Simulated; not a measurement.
# Mn2O2, r2SCAN: a self-consistent calculation at fixed positions

Program: an electronic-structure code (development build), plane waves with its own PAW datasets. The cell matches entry 1010393 of the Crystallography Open Database, at 1.061 times its volume per atom.

## Input

Lengths are in Å, energies in eV and positions fractional. Keys for the starting density, mixing and convergence are left out.

```yaml
crystal:
  lattice:
    - [0.0, 2.24817, 2.24817]
    - [4.49634, 0.0, 4.49634]
    - [2.24817, 2.24817, 0.0]
  atoms:
    - { symbol: Mn, position: [0.0, 0.0, 0.0], spin: 4.5 }
    - { symbol: Mn, position: [0.0, 0.5, 0.0], spin: -4.5 }
    - { symbol: O, position: [0.5, 0.25, 0.5] }
    - { symbol: O, position: [0.5, 0.75, 0.5] }
kpoints:
  mp_grid: { grid: [7, 4, 7], shift: [0.5, 0.5, 0.5] }
magnetization:
  spin_polarized: true
scf:
  occupations: { method: gaussian, width: 0.1672 }
hamiltonian:
  pseudopotentials: { kind: paw }
  xc: r2scan
basis:
  ecutwfc: 500
```

## Result

- Free energy: -8947.3874 eV per cell, -2236.8468 eV per atom (its zero depends on the PAW datasets)
- Energy extrapolated to zero smearing: -8947.3874 eV per cell
- Valence electrons: 42
- k-points at the start of the run: 56
- Spin: collinear
- Total spin moment of the cell: about 0.0 μB

Electrons near each atom are the smooth valence density's integral over a sphere (radii in Å: Mn 1.40, O 0.95). The spheres may overlap, only waves up to 11 Å⁻¹ are summed, and the values aren't ionic charges. The spin moments are the program's own, from other spheres that don't overlap.

| Atom | Electrons | Spin moment, μB |
|---|---|---|
| Mn 1 | 14.08 | 4.23 |
| Mn 2 | 14.08 | -4.23 |
| O 3 | 5.69 | 0.00 |
| O 4 | 5.69 | 0.00 |

Long-wave Fourier components of the smooth valence density, as its integral over the cell times exp(-iG·r), in electrons:

| h k l | d, Å | Re | Im |
|---|---|---|---|
| 0 0 1 | 2.596 | 10.8 | 0.00 |
| 0 2 0 | 2.596 | 10.8 | 0.00 |
| 1 0 0 | 2.596 | 10.8 | 0.00 |
| 1 2 1 | 2.596 | 10.8 | 0.00 |
| 0 2 1 | 2.248 | 24.0 | 0.00 |
| 1 0 1 | 2.248 | 24.0 | 0.00 |
| 1 2 0 | 2.248 | 24.0 | 0.00 |
| 1 4 1 | 1.590 | 15.6 | 0.00 |
| 2 2 1 | 1.590 | 15.6 | 0.00 |
| 0 2 -1 | 1.590 | 15.6 | 0.00 |
| 1 0 -1 | 1.590 | 15.6 | 0.00 |
| 1 2 2 | 1.590 | 15.6 | 0.00 |
| 1 -2 0 | 1.590 | 15.6 | 0.00 |
| 0 2 2 | 1.356 | 6.27 | 0.00 |

This state isn't known to be the ground state.
